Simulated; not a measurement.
# Cd2CaP2Pd4Sc2Ga2, r2SCAN: a self-consistent calculation at fixed positions

Program: an electronic-structure code (development build), plane waves with its own PAW datasets. The cell is a stack of two films. It was generated, and needn't be a real material.

## Input

Lengths are in Å, energies in eV and positions fractional. Keys for the starting density, mixing and convergence are left out.

```yaml
crystal:
  lattice:
    - [4.292984, 0.111323, -0.043302]
    - [2.050083, -3.745383, -0.063743]
    - [-0.146371, 0.16429, 15.130776]
  atoms:
    - { symbol: Cd, position: [0.436669, 0.814878, 0.332022] }
    - { symbol: Cd, position: [0.754791, 0.122934, 0.202553] }
    - { symbol: Ca, position: [0.12983, 0.472113, 0.053407] }
    - { symbol: P, position: [0.515779, 0.733562, 0.160751] }
    - { symbol: P, position: [0.731206, 0.200472, 0.400711] }
    - { symbol: Pd, position: [0.849707, 0.210057, 0.633604] }
    - { symbol: Pd, position: [0.19114, 0.583409, 0.886718] }
    - { symbol: Pd, position: [0.192613, 0.551197, 0.493667] }
    - { symbol: Pd, position: [0.49083, 0.872835, 0.750119] }
    - { symbol: Sc, position: [0.16716, 0.525371, 0.703486] }
    - { symbol: Sc, position: [0.544289, 0.873137, 0.954183] }
    - { symbol: Ga, position: [0.510295, 0.928037, 0.571099] }
    - { symbol: Ga, position: [0.879027, 0.209834, 0.822718] }
kpoints:
  mp_grid: { grid: [5, 5, 2], shift: [0.5, 0.0, 0.5] }
magnetization:
  spin_polarized: false
scf:
  occupations: { method: fermi_dirac }
  lower_state_search: "off"
hamiltonian:
  pseudopotentials: { kind: paw }
  xc: r2scan
basis:
  ecutwfc: 500
```

## Result

- Free energy: -59685.1374 eV per cell, -4591.1644 eV per atom (its zero depends on the PAW datasets)
- Energy extrapolated to zero smearing: -59685.0393 eV per cell
- Valence electrons: 180
- k-points at the start of the run: 25
- Spin: not polarised

Electrons near each atom are the smooth valence density's integral over a sphere (radii in Å: Cd 1.40, Ca 1.40, P 1.39, Pd 1.40, Sc 1.40, Ga 1.40). The spheres may overlap, only waves up to 11 Å⁻¹ are summed, and the values aren't ionic charges.

| Atom | Electrons |
|---|---|
| Cd 1 | 18.76 |
| Cd 2 | 18.89 |
| Ca 3 | 8.68 |
| P 4 | 4.71 |
| P 5 | 4.36 |
| Pd 6 | 17.40 |
| Pd 7 | 17.58 |
| Pd 8 | 17.15 |
| Pd 9 | 17.51 |
| Sc 10 | 9.81 |
| Sc 11 | 9.64 |
| Ga 12 | 12.04 |
| Ga 13 | 12.14 |

Long-wave Fourier components of the smooth valence density, as its integral over the cell times exp(-iG·r), in electrons:

| h k l | d, Å | Re | Im |
|---|---|---|---|
| 0 0 1 | 15.126 | -10.9 | 26.0 |
| 0 0 2 | 7.563 | -17.6 | 1.68 |
| 0 0 3 | 5.042 | -6.67 | 15.3 |
| 1 0 0 | 3.819 | -14.2 | -4.51 |
| 0 1 0 | 3.796 | 8.69 | 11.2 |
| 0 0 4 | 3.781 | -2.05 | 1.04 |
| 1 0 -1 | 3.709 | -0.74 | -8.84 |
| 0 1 -1 | 3.702 | -7.46 | 6.68 |
| 1 0 1 | 3.697 | 17.2 | 14.8 |
| 0 1 1 | 3.663 | -2.48 | -9.89 |
| 1 1 0 | 3.654 | 3.44 | 3.46 |
| 1 1 -1 | 3.575 | -5.89 | 16.0 |
| 1 1 1 | 3.529 | 0.49 | -0.91 |
| 0 1 -2 | 3.424 | -1.35 | 17.5 |

This state isn't known to be the ground state.
